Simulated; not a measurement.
# Cu2Yb2Ge2, PBE0: a self-consistent calculation at fixed positions

Program: an electronic-structure code (development build), plane waves with its own PAW datasets. The cell is strained, with displaced atoms. It was generated, and needn't be a real material.

## Input

Lengths are in Å, energies in eV and positions fractional. Keys for the starting density, mixing and convergence are left out.

```yaml
crystal:
  lattice:
    - [2.170858, 3.621504, -0.060874]
    - [-2.112468, 3.587792, -0.00514]
    - [-0.093107, -0.06367, 7.029981]
  atoms:
    - { symbol: Cu, position: [0.311948, 0.339613, 0.722825] }
    - { symbol: Cu, position: [0.600232, 0.69947, 0.2254] }
    - { symbol: Yb, position: [0.97186, 0.95866, 0.029358] }
    - { symbol: Yb, position: [0.951195, 0.984501, 0.511743] }
    - { symbol: Ge, position: [0.311297, 0.392388, 0.287661] }
    - { symbol: Ge, position: [0.632417, 0.622882, 0.788172] }
kpoints:
  mp_grid: { grid: [3, 3, 2], shift: [0, 0, 0] }
magnetization:
  spin_polarized: false
scf:
  occupations: { method: fermi_dirac }
hamiltonian:
  pseudopotentials: { kind: paw }
  xc: pbe0
basis:
  ecutwfc: 420
```

## Result

The hybrid ran on the mesh above. Its free energy and density were then corrected to a 5×5×3 mesh, by adding the change that a PBE run showed between the two meshes.

- Free energy: -49424.8391 eV per cell, -8237.4732 eV per atom (its zero depends on the PAW datasets)
- Valence electrons: 114
- k-points at the start of the run: 10
- Spin: not polarised

Electrons near each atom are the smooth valence density's integral over a sphere (radii in Å: Cu 1.40, Yb 1.40, Ge 1.40). The spheres may overlap, only waves up to 11 Å⁻¹ are summed, and the values aren't ionic charges.

| Atom | Electrons |
|---|---|
| Cu 1 | 18.82 |
| Cu 2 | 18.92 |
| Yb 3 | 22.26 |
| Yb 4 | 22.24 |
| Ge 5 | 13.29 |
| Ge 6 | 13.16 |

Long-wave Fourier components of the smooth valence density, as the integral over the cell of the density times exp(-iG·r), in electrons:

| h k l | d, Å | Re | Im |
|---|---|---|---|
| 0 0 1 | 7.027 | -0.56 | -2.50 |
| 1 0 0 | 3.707 | 5.47 | 1.41 |
| 0 1 0 | 3.656 | 6.38 | 8.93 |
| 1 1 0 | 3.604 | 15.9 | 12.3 |
| 0 0 2 | 3.514 | -13.8 | -9.40 |
| 1 0 -1 | 3.322 | -7.68 | 4.01 |
| 0 1 1 | 3.261 | 14.6 | 5.81 |
| 1 0 1 | 3.236 | 4.98 | 7.13 |
| 1 1 -1 | 3.230 | 7.13 | -5.36 |
| 0 1 -1 | 3.226 | -14.4 | 14.7 |
| 1 1 1 | 3.184 | -5.32 | -11.7 |
| 1 0 -2 | 2.591 | 50.9 | 19.3 |
| 0 1 2 | 2.550 | 51.7 | -6.69 |
| 1 1 -2 | 2.539 | 36.6 | 18.0 |

This state isn't known to be the ground state.
